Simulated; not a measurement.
# B8Os6Sc2, a composed functional: a self-consistent calculation at fixed positions

Program: an electronic-structure code (development build), plane waves with its own PAW datasets. The cell is strained, with displaced atoms. It was generated, and needn't be a real material.

## Input

Lengths are in Å, energies in eV and positions fractional. Keys for the starting density, mixing and convergence are left out.

```yaml
crystal:
  lattice:
    - [2.890736, -0.087851, -0.015362]
    - [1.621007, -6.007397, 0.072514]
    - [0.051127, 0.133497, -10.168943]
  atoms:
    - { symbol: B, position: [0.678432, 0.666632, 0.764984] }
    - { symbol: B, position: [0.319925, 0.344124, 0.241985] }
    - { symbol: Os, position: [0.178813, 0.602053, 0.401171] }
    - { symbol: Os, position: [0.870036, 0.413608, 0.901518] }
    - { symbol: Os, position: [0.789759, 0.390122, 0.607748] }
    - { symbol: Os, position: [0.224644, 0.616619, 0.111134] }
    - { symbol: B, position: [0.356835, 0.296011, 0.768061] }
    - { symbol: B, position: [0.638511, 0.738122, 0.238297] }
    - { symbol: Sc, position: [0.485687, 0.996773, 0.003669] }
    - { symbol: Sc, position: [0.60044, 0.972894, 0.49893] }
    - { symbol: B, position: [0.175273, 0.666378, 0.905925] }
    - { symbol: B, position: [0.847578, 0.325526, 0.399186] }
    - { symbol: B, position: [0.899506, 0.292722, 0.133673] }
    - { symbol: B, position: [0.25687, 0.67526, 0.62434] }
    - { symbol: Os, position: [0.014662, 0.960877, 0.752856] }
    - { symbol: Os, position: [0.959203, 0.018076, 0.229443] }
kpoints:
  mp_grid: { grid: [6, 3, 2], shift: [0.0, 0.5, 0.0] }
magnetization:
  spin_polarized: false
scf:
  occupations: { method: fermi_dirac, width: 0.0962 }
  lower_state_search: "off"
hamiltonian:
  pseudopotentials: { kind: paw }
  xc: { exchange: rpw86, correlation: lyp }
basis:
  ecutwfc: 420
```

## Result

- Free energy: -74257.9436 eV per cell, -4641.1215 eV per atom (its zero depends on the PAW datasets)
- Energy extrapolated to zero smearing: -74257.8762 eV per cell
- Valence electrons: 142
- k-points at the start of the run: 20
- Spin: not polarised

Electrons near each atom are the smooth valence density's integral over a sphere (radii in Å: B 1.15, Os 1.40, Sc 1.40). The spheres may overlap, only waves up to 11 Å⁻¹ are summed, and the values aren't ionic charges.

| Atom | Electrons |
|---|---|
| B 1 | 3.29 |
| B 2 | 3.29 |
| Os 3 | 15.22 |
| Os 4 | 15.61 |
| Os 5 | 15.29 |
| Os 6 | 15.51 |
| B 7 | 3.36 |
| B 8 | 3.47 |
| Sc 9 | 9.93 |
| Sc 10 | 9.81 |
| B 11 | 3.44 |
| B 12 | 3.07 |
| B 13 | 3.39 |
| B 14 | 3.33 |
| Os 15 | 15.09 |
| Os 16 | 15.38 |

Long-wave Fourier components of the smooth valence density, as its integral over the cell times exp(-iG·r), in electrons:

| h k l | d, Å | Re | Im |
|---|---|---|---|
| 0 0 1 | 10.166 | 2.92 | -0.68 |
| 0 1 0 | 5.954 | -5.56 | 5.09 |
| 0 1 -1 | 5.199 | -7.93 | 1.82 |
| 0 0 2 | 5.083 | -2.11 | -3.96 |
| 0 1 1 | 5.078 | 11.5 | -1.31 |
| 0 1 -2 | 3.918 | -13.1 | 4.47 |
| 0 1 2 | 3.815 | -14.3 | -4.05 |
| 0 0 3 | 3.389 | -6.63 | -0.65 |
| 0 1 -3 | 2.980 | -22.0 | 0.12 |
| 0 2 0 | 2.977 | 31.1 | 4.03 |
| 0 1 3 | 2.911 | 15.4 | -4.08 |
| 0 2 -1 | 2.878 | 24.2 | -3.75 |
| 1 1 0 | 2.845 | 13.7 | 3.53 |
| 0 2 1 | 2.836 | -20.2 | -1.94 |

This state isn't known to be the ground state.
